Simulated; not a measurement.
# P2Pd2Sr, PBEsol: a self-consistent calculation at fixed positions

Program: an electronic-structure code (development build), plane waves with its own PAW datasets. The cell is a crystal's, with a point defect. It was generated, and needn't be a real material.

## Input

Lengths are in Å, energies in eV and positions fractional. Keys for the starting density, mixing and convergence are left out.

```yaml
crystal:
  lattice:
    - [0.00262, 4.286905, 0.051334]
    - [4.239696, 0.00262, 0.066209]
    - [2.045293, 2.085943, -4.83032]
  atoms:
    - { symbol: P, position: [0.395151, 0.378554, 0.231945] }
    - { symbol: Pd, position: [0.611263, 0.604823, 0.780065] }
    - { symbol: P, position: [0.751509, 0.243809, 0.499646] }
    - { symbol: Pd, position: [0.246187, 0.736563, 0.511745] }
    - { symbol: Sr, position: [0.002377, 0.991158, 0.005531] }
kpoints:
  mp_grid: { grid: [5, 5, 4], shift: [0.0, 0.5, 0.0] }
magnetization:
  spin_polarized: false
scf:
  occupations: { method: fermi_dirac }
  lower_state_search: "off"
hamiltonian:
  pseudopotentials: { kind: paw }
  xc: pbesol
basis:
  ecutwfc: 420
```

## Result

- Free energy: -18788.4048 eV per cell, -3757.6810 eV per atom (its zero depends on the PAW datasets)
- Energy extrapolated to zero smearing: -18788.3604 eV per cell
- Valence electrons: 56
- k-points at the start of the run: 51
- Spin: not polarised

Electrons near each atom are the smooth valence density's integral over a sphere (radii in Å: P 1.39, Pd 1.40, Sr 1.40). The spheres may overlap, only waves up to 11 Å⁻¹ are summed, and the values aren't ionic charges.

| Atom | Electrons |
|---|---|
| P 1 | 4.79 |
| Pd 2 | 17.68 |
| P 3 | 4.48 |
| Pd 4 | 17.46 |
| Sr 5 | 8.12 |

Long-wave Fourier components of the smooth valence density, as its integral over the cell times exp(-iG·r), in electrons:

| h k l | d, Å | Re | Im |
|---|---|---|---|
| 0 0 1 | 4.886 | -8.09 | 12.4 |
| 1 0 0 | 3.960 | -6.31 | -3.99 |
| 0 1 0 | 3.933 | -7.90 | 18.0 |
| 1 0 1 | 3.891 | -5.86 | 4.03 |
| 0 1 1 | 3.845 | -6.30 | -18.3 |
| 1 1 1 | 3.015 | 4.56 | -0.23 |
| 1 -1 0 | 3.013 | 4.55 | -0.19 |
| 1 0 -1 | 2.624 | 8.47 | 17.2 |
| 0 1 -1 | 2.623 | 10.8 | -0.41 |
| 1 1 0 | 2.611 | 17.6 | -7.57 |
| 1 -1 1 | 2.570 | 17.2 | 6.90 |
| 1 0 2 | 2.564 | 7.92 | -17.3 |
| 1 -1 -1 | 2.558 | 16.6 | -8.95 |
| 0 1 2 | 2.545 | 9.99 | 1.18 |

This state isn't known to be the ground state.
